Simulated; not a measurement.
# BaThO3, PBE: a self-consistent calculation at fixed positions

Program: an electronic-structure code (development build), plane waves with its own PAW datasets. The cell is disordered. It was generated, and needn't be a real material.

## Input

Lengths are in Å, energies in eV and positions fractional. Keys for the starting density, mixing and convergence are left out.

```yaml
crystal:
  lattice:
    - [4.699315, -0.732327, -0.111882]
    - [-1.196446, 4.127761, 0.984716]
    - [-0.354465, 0.227936, 5.446287]
  atoms:
    - { symbol: Ba, position: [0.105148, 0.700333, 0.220997] }
    - { symbol: Th, position: [0.452919, 0.209811, 0.62596] }
    - { symbol: O, position: [0.581517, 0.453627, 0.008146] }
    - { symbol: O, position: [0.648483, 0.870435, 0.017831] }
    - { symbol: O, position: [0.994606, 0.308648, 0.822267] }
kpoints:
  mp_grid: { grid: [4, 5, 4], shift: [0.5, 0.0, 0.0] }
magnetization:
  spin_polarized: false
scf:
  occupations: { method: fermi_dirac }
  lower_state_search: "off"
hamiltonian:
  pseudopotentials: { kind: paw }
  xc: pbe
basis:
  ecutwfc: 420
```

## Result

- Free energy: -20882.5491 eV per cell, -4176.5098 eV per atom (its zero depends on the PAW datasets)
- Energy extrapolated to zero smearing: -20882.4964 eV per cell
- Valence electrons: 40
- k-points at the start of the run: 40
- Spin: not polarised

Electrons near each atom are the smooth valence density's integral over a sphere (radii in Å: Ba 1.40, Th 1.40, O 0.95). The spheres may overlap, only waves up to 11 Å⁻¹ are summed, and the values aren't ionic charges.

| Atom | Electrons |
|---|---|
| Ba 1 | 7.46 |
| Th 2 | 8.46 |
| O 3 | 5.48 |
| O 4 | 5.46 |
| O 5 | 5.44 |

Long-wave Fourier components of the smooth valence density, as the integral over the cell of the density times exp(-iG·r), in electrons:

| h k l | d, Å | Re | Im |
|---|---|---|---|
| 0 0 1 | 5.243 | 9.10 | 3.15 |
| 1 0 0 | 4.322 | -4.18 | 1.63 |
| 0 1 0 | 3.863 | -3.33 | -3.31 |
| 1 -1 0 | 3.739 | -1.42 | -2.15 |
| 0 1 1 | 3.599 | 9.02 | 4.74 |
| 1 -1 -1 | 3.450 | 5.08 | 4.37 |
| 1 0 1 | 3.378 | -2.19 | 5.05 |
| 1 0 -1 | 3.293 | -0.11 | 7.90 |
| 0 1 -1 | 2.778 | -11.5 | 2.82 |
| 1 -1 1 | 2.754 | -0.22 | 5.37 |
| 0 0 2 | 2.622 | 2.94 | -2.02 |
| 0 1 2 | 2.499 | 2.04 | 0.11 |
| 1 -1 -2 | 2.431 | 10.6 | 0.89 |
| 1 1 0 | 2.428 | -1.92 | 0.12 |

This state isn't known to be the ground state.
